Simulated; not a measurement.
# Ag6Sb2, a composed functional: a self-consistent calculation at fixed positions

Program: an electronic-structure code (development build), plane waves with its own PAW datasets. The cell is strained, with displaced atoms. It was generated, and needn't be a real material.

## Input

Lengths are in Å, energies in eV and positions fractional. Keys for the starting density, mixing and convergence are left out.

```yaml
crystal:
  lattice:
    - [5.999665, 0.036453, -0.021149]
    - [0.029516, 4.83342, -0.010155]
    - [-0.018501, -0.010972, 5.222627]
  atoms:
    - { symbol: Ag, position: [0.258633, 0.005662, 0.836962] }
    - { symbol: Ag, position: [0.757686, 0.000243, 0.841913] }
    - { symbol: Ag, position: [0.755008, 0.493203, 0.171249] }
    - { symbol: Ag, position: [0.249778, 0.50763, 0.155993] }
    - { symbol: Sb, position: [0.991891, 0.017279, 0.321605] }
    - { symbol: Sb, position: [0.49875, 0.492432, 0.663887] }
    - { symbol: Ag, position: [0.998913, 0.497807, 0.674537] }
    - { symbol: Ag, position: [0.500563, 0.003877, 0.322787] }
kpoints:
  mp_grid: { grid: [3, 4, 4], shift: [0.5, 0.0, 0.0] }
magnetization:
  spin_polarized: false
scf:
  occupations: { method: cold, width: 0.1216 }
  lower_state_search: "off"
hamiltonian:
  pseudopotentials: { kind: paw }
  xc: { exchange: r2scan, correlation: pbesol }
basis:
  ecutwfc: 500
```

## Result

- Free energy: -58691.3343 eV per cell, -7336.4168 eV per atom (its zero depends on the PAW datasets)
- Energy extrapolated to zero smearing: -58691.3334 eV per cell
- Valence electrons: 144
- k-points at the start of the run: 26
- Spin: not polarised

Electrons near each atom are the smooth valence density's integral over a sphere (radii in Å: Ag 1.40, Sb 1.40). The spheres may overlap, only waves up to 11 Å⁻¹ are summed, and the values aren't ionic charges.

| Atom | Electrons |
|---|---|
| Ag 1 | 18.08 |
| Ag 2 | 18.09 |
| Ag 3 | 18.11 |
| Ag 4 | 18.08 |
| Sb 5 | 13.16 |
| Sb 6 | 13.14 |
| Ag 7 | 18.07 |
| Ag 8 | 18.08 |

Long-wave Fourier components of the smooth valence density, as its integral over the cell times exp(-iG·r), in electrons:

| h k l | d, Å | Re | Im |
|---|---|---|---|
| 1 0 0 | 5.999 | 0.44 | 0.72 |
| 0 0 1 | 5.223 | 8.03 | -0.95 |
| 0 1 0 | 4.833 | -0.04 | -2.98 |
| 1 0 -1 | 3.953 | -0.64 | -8.18 |
| 1 0 1 | 3.925 | 2.33 | 5.99 |
| 1 1 0 | 3.786 | -7.86 | 0.11 |
| 1 -1 0 | 3.741 | -9.60 | 1.05 |
| 0 1 -1 | 3.554 | 1.76 | -4.26 |
| 0 1 1 | 3.540 | 1.30 | 5.81 |
| 1 1 -1 | 3.077 | 3.90 | 2.72 |
| 1 1 1 | 3.054 | 2.30 | -0.03 |
| 1 -1 -1 | 3.043 | 1.50 | -0.43 |
| 1 -1 1 | 3.040 | 3.25 | 2.49 |
| 2 0 0 | 3.000 | -7.46 | 4.48 |

This state isn't known to be the ground state.
